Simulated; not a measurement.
# Cu2F6, PBE +U: a self-consistent calculation at fixed positions

Program: an electronic-structure code (development build), plane waves with its own PAW datasets. The cell is a known structure type with other elements put in, at an estimated volume. It was generated, and needn't be a real material.

## Input

Lengths are in Å, energies in eV and positions fractional. Keys for the starting density, mixing and convergence are left out.

```yaml
crystal:
  lattice:
    - [3.76596267, 0.0, 0.0]
    - [0.0, 3.76596267, 0.0]
    - [0.0, 0.0, 7.53192534]
  atoms:
    - { symbol: Cu, position: [0.0, 0.0, 0.0], spin: 2.0 }
    - { symbol: Cu, position: [0.0, 0.0, 0.5], spin: 2.0 }
    - { symbol: F, position: [0.5, 0.0, 0.0] }
    - { symbol: F, position: [0.5, 0.0, 0.5] }
    - { symbol: F, position: [0.0, 0.5, 0.0] }
    - { symbol: F, position: [0.0, 0.5, 0.5] }
    - { symbol: F, position: [0.0, 0.0, 0.25] }
    - { symbol: F, position: [0.0, 0.0, 0.75] }
kpoints:
  mp_grid: { grid: [5, 5, 3], shift: [0.0, 0.0, 0.0] }
magnetization:
  spin_polarized: true
scf:
  occupations: { method: fermi_dirac }
hamiltonian:
  pseudopotentials: { kind: paw }
  xc: pbe
  hubbard:
    projectors: all-electron-ortho-atomic
    sites: [{ species: Cu, l: d, u_eff: 6.72 }]
basis:
  ecutwfc: 420
```

## Result

- Free energy: -18089.7712 eV per cell, -2261.2214 eV per atom (its zero depends on the PAW datasets)
- Energy extrapolated to zero smearing: -18089.7017 eV per cell
- Valence electrons: 80
- k-points at the start of the run: 38 (the crystal's symmetry wasn't imposed)
- Spin: collinear
- Total spin moment of the cell: about 0.0 μB

Electrons near each atom are the smooth valence density's integral over a sphere (radii in Å: Cu 1.40, F 0.96). The spheres may overlap, only waves up to 11 Å⁻¹ are summed, and the values aren't ionic charges. The spin moments are the program's own, from other spheres that don't overlap.

| Atom | Electrons | Spin moment, μB |
|---|---|---|
| Cu 1 | 19.58 | -0.90 |
| Cu 2 | 19.58 | 0.90 |
| F 3 | 6.66 | -0.14 |
| F 4 | 6.66 | 0.14 |
| F 5 | 6.66 | -0.14 |
| F 6 | 6.66 | 0.14 |
| F 7 | 6.68 | 0.00 |
| F 8 | 6.68 | 0.00 |

Long-wave Fourier components of the smooth valence density, as its integral over the cell times exp(-iG·r), in electrons:

| h k l | d, Å | Re | Im |
|---|---|---|---|
| 0 0 2 | 3.766 | 42.8 | 0.00 |
| 0 1 0 | 3.766 | 42.8 | 0.00 |
| 1 0 0 | 3.766 | 42.8 | 0.00 |
| 0 1 2 | 2.663 | 16.8 | 0.00 |
| 0 1 -2 | 2.663 | 16.8 | 0.00 |
| 1 0 2 | 2.663 | 16.8 | 0.00 |
| 1 0 -2 | 2.663 | 16.8 | 0.00 |
| 1 1 0 | 2.663 | 16.8 | 0.00 |
| 1 -1 0 | 2.663 | 16.8 | 0.00 |
| 1 1 2 | 2.174 | -1.83 | 0.00 |
| 1 1 -2 | 2.174 | -1.83 | 0.00 |
| 1 -1 2 | 2.174 | -1.83 | 0.00 |
| 1 -1 -2 | 2.174 | -1.83 | 0.00 |
| 0 0 4 | 1.883 | 43.8 | 0.00 |

This state isn't known to be the ground state.
